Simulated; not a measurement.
# TaSe2Pb, a composed functional +U: a self-consistent calculation at fixed positions

Program: an electronic-structure code (development build), plane waves with its own PAW datasets. The cell is strained, with displaced atoms. It was generated, and needn't be a real material.

## Input

Lengths are in Å, energies in eV and positions fractional. Keys for the starting density, mixing and convergence are left out.

```yaml
crystal:
  lattice:
    - [3.502686, 0.051707, -0.014971]
    - [-1.706563, 3.023028, 0.003247]
    - [-0.04069, -0.013303, 9.221502]
  atoms:
    - { symbol: Ta, position: [0.34551, 0.70127, 0.49225] }
    - { symbol: Se, position: [0.979603, 0.955861, 0.318587] }
    - { symbol: Se, position: [0.977028, 0.972423, 0.691852] }
    - { symbol: Pb, position: [0.993085, 0.015591, 0.004849] }
kpoints:
  mp_grid: { grid: [6, 6, 2], shift: [0.0, 0.5, 0.5] }
magnetization:
  spin_polarized: false
scf:
  occupations: { method: gaussian, width: 0.0107 }
  lower_state_search: "off"
hamiltonian:
  pseudopotentials: { kind: paw }
  xc: { exchange: { pbe: 0.63, rpw86: 0.37 }, correlation: pbesol }
  hubbard:
    projectors: all-electron-ortho-atomic
    sites: [{ species: Ta, l: d, u_eff: 7.09 }]
basis:
  ecutwfc: 420
```

## Result

- Free energy: -32896.8686 eV per cell, -8224.2172 eV per atom (its zero depends on the PAW datasets)
- Energy extrapolated to zero smearing: -32896.8686 eV per cell
- Valence electrons: 59
- k-points at the start of the run: 36
- Spin: not polarised

Electrons near each atom are the smooth valence density's integral over a sphere (radii in Å: Ta 1.40, Se 1.40, Pb 1.40). The spheres may overlap, only waves up to 11 Å⁻¹ are summed, and the values aren't ionic charges.

| Atom | Electrons |
|---|---|
| Ta 1 | 11.09 |
| Se 2 | 15.34 |
| Se 3 | 15.15 |
| Pb 4 | 11.94 |

Eigenvalues of the Hubbard occupation matrices (for one spin):

- Ta 1 5d: 0.24 0.26 0.29 0.37 0.76

Long-wave Fourier components of the smooth valence density, as the integral over the cell of the density times exp(-iG·r), in electrons:

| h k l | d, Å | Re | Im |
|---|---|---|---|
| 0 0 1 | 9.221 | -10.9 | -0.56 |
| 0 0 2 | 4.611 | 0.85 | 1.49 |
| 1 0 0 | 3.075 | 25.8 | -2.26 |
| 0 0 3 | 3.074 | 21.8 | -3.72 |
| 0 1 0 | 3.048 | 27.0 | 10.6 |
| 1 -1 0 | 2.998 | 25.0 | 4.28 |
| 1 0 -1 | 2.925 | 3.02 | 4.26 |
| 1 0 1 | 2.910 | 2.08 | 4.59 |
| 0 1 -1 | 2.896 | -0.30 | -8.89 |
| 0 1 1 | 2.892 | 2.14 | -8.19 |
| 1 -1 -1 | 2.857 | 3.50 | -3.42 |
| 1 -1 1 | 2.846 | 1.74 | -2.75 |
| 1 0 -2 | 2.569 | -10.7 | -6.17 |
| 1 0 2 | 2.548 | -9.75 | -5.63 |

A later search on this cell and these settings reached a lower state, so the state above isn't the ground state.
